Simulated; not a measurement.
# K2SnCl6, PBE: a self-consistent calculation at fixed positions

Program: an electronic-structure code (development build), plane waves with its own PAW datasets. The cell is strained, with displaced atoms. It was generated, and needn't be a real material.

## Input

Lengths are in Å, energies in eV and positions fractional. Keys for the starting density, mixing and convergence are left out.

```yaml
crystal:
  lattice:
    - [0.0564, 4.839602, 4.869005]
    - [5.016643, 0.016497, 4.908909]
    - [4.95885, 4.821713, 0.07429]
  atoms:
    - { symbol: K, position: [0.254132, 0.26019, 0.239212], spin: 0.1111 }
    - { symbol: K, position: [0.760466, 0.741526, 0.746251], spin: 0.1111 }
    - { symbol: Sn, position: [0.01092, 0.99322, 0.001191], spin: 0.1111 }
    - { symbol: Cl, position: [0.761915, 0.24191, 0.242258], spin: 0.1111 }
    - { symbol: Cl, position: [0.240778, 0.75354, 0.249891], spin: 0.1111 }
    - { symbol: Cl, position: [0.25442, 0.748069, 0.752284], spin: 0.1111 }
    - { symbol: Cl, position: [0.769587, 0.233422, 0.759751], spin: 0.1111 }
    - { symbol: Cl, position: [0.242054, 0.250997, 0.746253], spin: 0.1111 }
    - { symbol: Cl, position: [0.753575, 0.751662, 0.242909], spin: 0.1111 }
kpoints:
  mp_grid: { grid: [3, 3, 3], shift: [0.5, 0.0, 0.5] }
magnetization:
  spin_polarized: true
scf:
  occupations: { method: fermi_dirac, width: 0.0849 }
hamiltonian:
  pseudopotentials: { kind: paw }
  xc: pbe
basis:
  ecutwfc: 420
total_charge: -1.0
```

## Result

- Free energy: -15582.7285 eV per cell, -1731.4143 eV per atom (its zero depends on the PAW datasets)
- Energy extrapolated to zero smearing: -15582.6920 eV per cell
- Valence electrons: 75
- k-points at the start of the run: 14
- Spin: collinear, with every site's spin moment under 0.01 μB

Electrons near each atom are the smooth valence density's integral over a sphere (radii in Å: K 1.40, Sn 1.40, Cl 1.28). The spheres may overlap, only waves up to 11 Å⁻¹ are summed, and the values aren't ionic charges.

| Atom | Electrons |
|---|---|
| K 1 | 7.81 |
| K 2 | 7.81 |
| Sn 3 | 12.71 |
| Cl 4 | 6.31 |
| Cl 5 | 6.35 |
| Cl 6 | 6.30 |
| Cl 7 | 6.35 |
| Cl 8 | 6.32 |
| Cl 9 | 6.31 |

Long-wave Fourier components of the smooth valence density, as its integral over the cell times exp(-iG·r), in electrons:

| h k l | d, Å | Re | Im |
|---|---|---|---|
| 1 1 1 | 5.687 | 13.1 | -0.36 |
| 0 1 0 | 5.661 | 11.6 | 0.53 |
| 1 0 0 | 5.602 | 13.5 | -0.82 |
| 0 0 1 | 5.574 | 12.6 | -0.07 |
| 0 1 1 | 4.958 | 8.35 | -0.30 |
| 1 1 0 | 4.851 | 8.25 | 0.24 |
| 1 0 1 | 4.822 | 8.30 | 0.00 |
| 1 2 1 | 3.509 | 11.9 | -0.39 |
| 1 -1 0 | 3.458 | 11.9 | 0.03 |
| 1 1 2 | 3.456 | 11.8 | 1.02 |
| 2 1 1 | 3.432 | 11.9 | -1.95 |
| 1 0 -1 | 3.428 | 11.7 | -0.85 |
| 0 1 -1 | 3.408 | 11.7 | -0.23 |
| 1 2 2 | 2.997 | 7.33 | -0.02 |

This state isn't known to be the ground state.
